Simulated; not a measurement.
# TbRh, a composed functional: a self-consistent calculation at fixed positions

Program: an electronic-structure code (development build), plane waves with its own PAW datasets. The cell matches entry 2310184 of the Crystallography Open Database, at 1.048 times its volume per atom.

## Input

Lengths are in Å, energies in eV and positions fractional. Keys for the starting density, mixing and convergence are left out.

```yaml
crystal:
  lattice:
    - [3.47083, 0.0, 0.0]
    - [0.0, 3.47083, 0.0]
    - [0.0, 0.0, 3.47083]
  atoms:
    - { symbol: Tb, position: [0.5, 0.5, 0.5] }
    - { symbol: Rh, position: [0.0, 0.0, 0.0] }
kpoints:
  mp_grid: { grid: [5, 5, 5], shift: [0.0, 0.0, 0.0] }
magnetization:
  spin_polarized: false
scf:
  occupations: { method: fermi_dirac }
  lower_state_search: "off"
hamiltonian:
  pseudopotentials: { kind: paw }
  xc: { exchange: { pbe: 0.59, rpw86: 0.41 }, correlation: pbe }
basis:
  ecutwfc: 420
```

## Result

- Free energy: -16387.3872 eV per cell, -8193.6936 eV per atom (its zero depends on the PAW datasets)
- Energy extrapolated to zero smearing: -16386.9923 eV per cell
- Valence electrons: 36
- k-points at the start of the run: 10
- Spin: not polarised

Electrons near each atom are the smooth valence density's integral over a sphere (radii in Å: Tb 1.40, Rh 1.40). The spheres may overlap, only waves up to 11 Å⁻¹ are summed, and the values aren't ionic charges.

| Atom | Electrons |
|---|---|
| Tb 1 | 16.95 |
| Rh 2 | 16.16 |

Long-wave Fourier components of the smooth valence density, as its integral over the cell times exp(-iG·r), in electrons:

| h k l | d, Å | Re | Im |
|---|---|---|---|
| 0 0 1 | 3.471 | -0.89 | 0.00 |
| 0 1 0 | 3.471 | -0.89 | 0.00 |
| 1 0 0 | 3.471 | -0.89 | 0.00 |
| 0 1 1 | 2.454 | 18.5 | 0.00 |
| 0 1 -1 | 2.454 | 18.5 | 0.00 |
| 1 0 1 | 2.454 | 18.5 | 0.00 |
| 1 0 -1 | 2.454 | 18.5 | 0.00 |
| 1 1 0 | 2.454 | 18.5 | 0.00 |
| 1 -1 0 | 2.454 | 18.5 | 0.00 |
| 1 1 1 | 2.004 | -1.09 | 0.00 |
| 1 1 -1 | 2.004 | -1.09 | 0.00 |
| 1 -1 1 | 2.004 | -1.09 | 0.00 |
| 1 -1 -1 | 2.004 | -1.09 | 0.00 |
| 0 0 2 | 1.735 | 11.4 | 0.00 |

This state isn't known to be the ground state.
